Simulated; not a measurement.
# ZrF6Cs2, r2SCAN: a self-consistent calculation at fixed positions

Program: an electronic-structure code (development build), plane waves with its own PAW datasets. The cell is strained, with displaced atoms. It was generated, and needn't be a real material.

## Input

Lengths are in Å, energies in eV and positions fractional. Keys for the starting density, mixing and convergence are left out.

```yaml
crystal:
  lattice:
    - [3.3246, 5.688285, 0.139392]
    - [-3.235809, 5.637021, 0.053471]
    - [0.067155, 0.08703, 4.937199]
  atoms:
    - { symbol: Zr, position: [0.973909, 0.020017, 0.00434] }
    - { symbol: F, position: [0.17075, 0.670828, 0.209365] }
    - { symbol: F, position: [0.134323, 0.207691, 0.19052] }
    - { symbol: F, position: [0.682884, 0.175835, 0.231083] }
    - { symbol: F, position: [0.848138, 0.318394, 0.818986] }
    - { symbol: F, position: [0.325105, 0.852518, 0.801652] }
    - { symbol: F, position: [0.860422, 0.820506, 0.771647] }
    - { symbol: Cs, position: [0.32184, 0.341577, 0.702261] }
    - { symbol: Cs, position: [0.705731, 0.652553, 0.280606] }
kpoints:
  mp_grid: { grid: [3, 3, 4], shift: [0.0, 0.5, 0.5] }
magnetization:
  spin_polarized: false
scf:
  occupations: { method: fermi_dirac }
  lower_state_search: "off"
hamiltonian:
  pseudopotentials: { kind: paw }
  xc: r2scan
basis:
  ecutwfc: 500
```

## Result

- Free energy: -20439.9216 eV per cell, -2271.1024 eV per atom (its zero depends on the PAW datasets)
- Energy extrapolated to zero smearing: -20439.9216 eV per cell
- Valence electrons: 72
- k-points at the start of the run: 18
- Spin: not polarised

Electrons near each atom are the smooth valence density's integral over a sphere (radii in Å: Zr 1.40, F 0.96, Cs 1.40). The spheres may overlap, only waves up to 11 Å⁻¹ are summed, and the values aren't ionic charges.

| Atom | Electrons |
|---|---|
| Zr 1 | 10.10 |
| F 2 | 6.70 |
| F 3 | 6.71 |
| F 4 | 6.75 |
| F 5 | 6.78 |
| F 6 | 6.70 |
| F 7 | 6.71 |
| Cs 8 | 6.69 |
| Cs 9 | 6.70 |

Long-wave Fourier components of the smooth valence density, as its integral over the cell times exp(-iG·r), in electrons:

| h k l | d, Å | Re | Im |
|---|---|---|---|
| 1 0 0 | 5.712 | 14.4 | 1.55 |
| 1 1 0 | 5.660 | 9.40 | 0.28 |
| 0 1 0 | 5.638 | 7.53 | -2.38 |
| 0 0 1 | 4.934 | 16.2 | -0.70 |
| 1 0 1 | 3.810 | 11.0 | -0.47 |
| 1 1 1 | 3.784 | 12.7 | -4.24 |
| 0 1 -1 | 3.723 | 12.6 | -4.38 |
| 0 1 1 | 3.703 | 4.78 | 0.47 |
| 1 0 -1 | 3.662 | 10.9 | 0.66 |
| 1 1 -1 | 3.657 | 7.24 | -2.57 |
| 2 1 0 | 3.292 | 1.77 | 1.45 |
| 1 -1 0 | 3.279 | 0.67 | 2.56 |
| 1 2 0 | 3.249 | 1.62 | -1.50 |
| 2 0 0 | 2.856 | -11.9 | 3.32 |

This state isn't known to be the ground state.
